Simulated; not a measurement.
# CrBa2Li, PBE: a self-consistent calculation at fixed positions

Program: an electronic-structure code (development build), plane waves with its own PAW datasets. The cell is a known structure type with other elements put in, at an estimated volume. It was generated, and needn't be a real material.

## Input

Lengths are in Å, energies in eV and positions fractional. Keys for the starting density, mixing and convergence are left out.

```yaml
crystal:
  lattice:
    - [1.978626, 3.427076, 0.0]
    - [-1.978626, 3.427076, 0.0]
    - [0.0, 0.0, 6.893129]
  atoms:
    - { symbol: Cr, position: [0.0, 0.0, 0.0] }
    - { symbol: Ba, position: [0.3333, 0.3334, 0.2247] }
    - { symbol: Ba, position: [0.6667, 0.6666, 0.7753] }
    - { symbol: Li, position: [0.0, 0.0, 0.5] }
kpoints:
  mp_grid: { grid: [5, 5, 3], shift: [0.0, 0.0, 0.0] }
magnetization:
  spin_polarized: false
scf:
  occupations: { method: fermi_dirac }
  lower_state_search: "off"
hamiltonian:
  pseudopotentials: { kind: paw }
  xc: pbe
basis:
  ecutwfc: 420
```

## Result

- Free energy: -15475.5062 eV per cell, -3868.8765 eV per atom (its zero depends on the PAW datasets)
- Energy extrapolated to zero smearing: -15475.3883 eV per cell
- Valence electrons: 37
- k-points at the start of the run: 24
- Spin: not polarised

Electrons near each atom are the smooth valence density's integral over a sphere (radii in Å: Cr 1.40, Ba 1.40, Li 1.40). The spheres may overlap, only waves up to 11 Å⁻¹ are summed, and the values aren't ionic charges.

| Atom | Electrons |
|---|---|
| Cr 1 | 13.54 |
| Ba 2 | 7.65 |
| Ba 3 | 7.65 |
| Li 4 | 2.73 |

Long-wave Fourier components of the smooth valence density, as its integral over the cell times exp(-iG·r), in electrons:

| h k l | d, Å | Re | Im |
|---|---|---|---|
| 0 0 1 | 6.893 | 12.8 | 0.00 |
| 0 0 2 | 3.447 | 4.08 | 0.00 |
| 0 1 0 | 3.427 | 7.92 | 0.00 |
| 1 0 0 | 3.427 | 7.93 | 0.00 |
| 1 1 0 | 3.427 | 7.93 | 0.00 |
| 0 1 1 | 3.069 | 1.17 | 0.00 |
| 0 1 -1 | 3.069 | 13.2 | 0.00 |
| 1 0 1 | 3.069 | 1.17 | 0.00 |
| 1 0 -1 | 3.069 | 13.2 | 0.00 |
| 1 1 1 | 3.069 | 13.2 | 0.00 |
| 1 1 -1 | 3.069 | 1.17 | 0.00 |
| 0 1 2 | 2.430 | 10.5 | 0.00 |
| 0 1 -2 | 2.430 | 12.6 | 0.00 |
| 1 0 2 | 2.430 | 10.5 | 0.00 |

This state isn't known to be the ground state.
